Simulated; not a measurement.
# MnCoF5, a composed functional: a self-consistent calculation at fixed positions

Program: an electronic-structure code (development build), plane waves with its own PAW datasets. The cell is a known structure type with other elements put in, at an estimated volume. It was generated, and needn't be a real material.

## Input

Lengths are in Å, energies in eV and positions fractional. Keys for the starting density, mixing and convergence are left out.

```yaml
crystal:
  lattice:
    - [0.0, 0.0, 3.5873102]
    - [3.74568001, -3.12757699, 1.79365459]
    - [3.74568001, 3.12757699, -1.79365459]
  atoms:
    - { symbol: Mn, position: [0.0, 0.0, 0.0] }
    - { symbol: Co, position: [0.0, 0.5, 0.5] }
    - { symbol: F, position: [0.0, 0.742, 0.742] }
    - { symbol: F, position: [0.0, 0.258, 0.258] }
    - { symbol: F, position: [0.5, 0.5, 0.5] }
    - { symbol: F, position: [0.709, 0.791, 0.209] }
    - { symbol: F, position: [0.291, 0.209, 0.791] }
kpoints:
  mp_grid: { grid: [6, 4, 4], shift: [0.0, 0.0, 0.0] }
magnetization:
  spin_polarized: false
scf:
  occupations: { method: gaussian, width: 0.1127 }
  lower_state_search: "off"
hamiltonian:
  pseudopotentials: { kind: paw }
  xc: { exchange: slater, correlation: lda }
basis:
  ecutwfc: 420
```

## Result

- Free energy: -12869.0830 eV per cell, -1838.4404 eV per atom (its zero depends on the PAW datasets)
- Energy extrapolated to zero smearing: -12869.0203 eV per cell
- Valence electrons: 67
- k-points at the start of the run: 34
- Spin: not polarised

Electrons near each atom are the smooth valence density's integral over a sphere (radii in Å: Mn 1.40, Co 1.39, F 0.96). The spheres may overlap, only waves up to 11 Å⁻¹ are summed, and the values aren't ionic charges.

| Atom | Electrons |
|---|---|
| Mn 1 | 14.28 |
| Co 2 | 18.63 |
| F 3 | 6.70 |
| F 4 | 6.70 |
| F 5 | 6.78 |
| F 6 | 6.67 |
| F 7 | 6.67 |

Long-wave Fourier components of the smooth valence density, as its integral over the cell times exp(-iG·r), in electrons:

| h k l | d, Å | Re | Im |
|---|---|---|---|
| 0 1 0 | 4.801 | -5.92 | 0.00 |
| 0 0 1 | 4.801 | -5.92 | 0.00 |
| 0 1 1 | 3.746 | 30.9 | 0.00 |
| 1 1 0 | 3.236 | -8.27 | 0.00 |
| 1 0 -1 | 3.236 | -8.27 | 0.00 |
| 0 1 -1 | 3.128 | 30.1 | 0.00 |
| 1 0 0 | 3.112 | 25.7 | 0.00 |
| 1 1 -1 | 3.112 | 25.7 | 0.00 |
| 0 2 0 | 2.401 | 7.05 | 0.00 |
| 0 0 2 | 2.401 | 7.05 | 0.00 |
| 1 1 1 | 2.394 | 3.42 | 0.00 |
| 1 2 0 | 2.394 | 3.42 | 0.00 |
| 1 -1 -1 | 2.394 | 3.42 | 0.00 |
| 1 0 -2 | 2.394 | 3.42 | 0.00 |

This state isn't known to be the ground state.
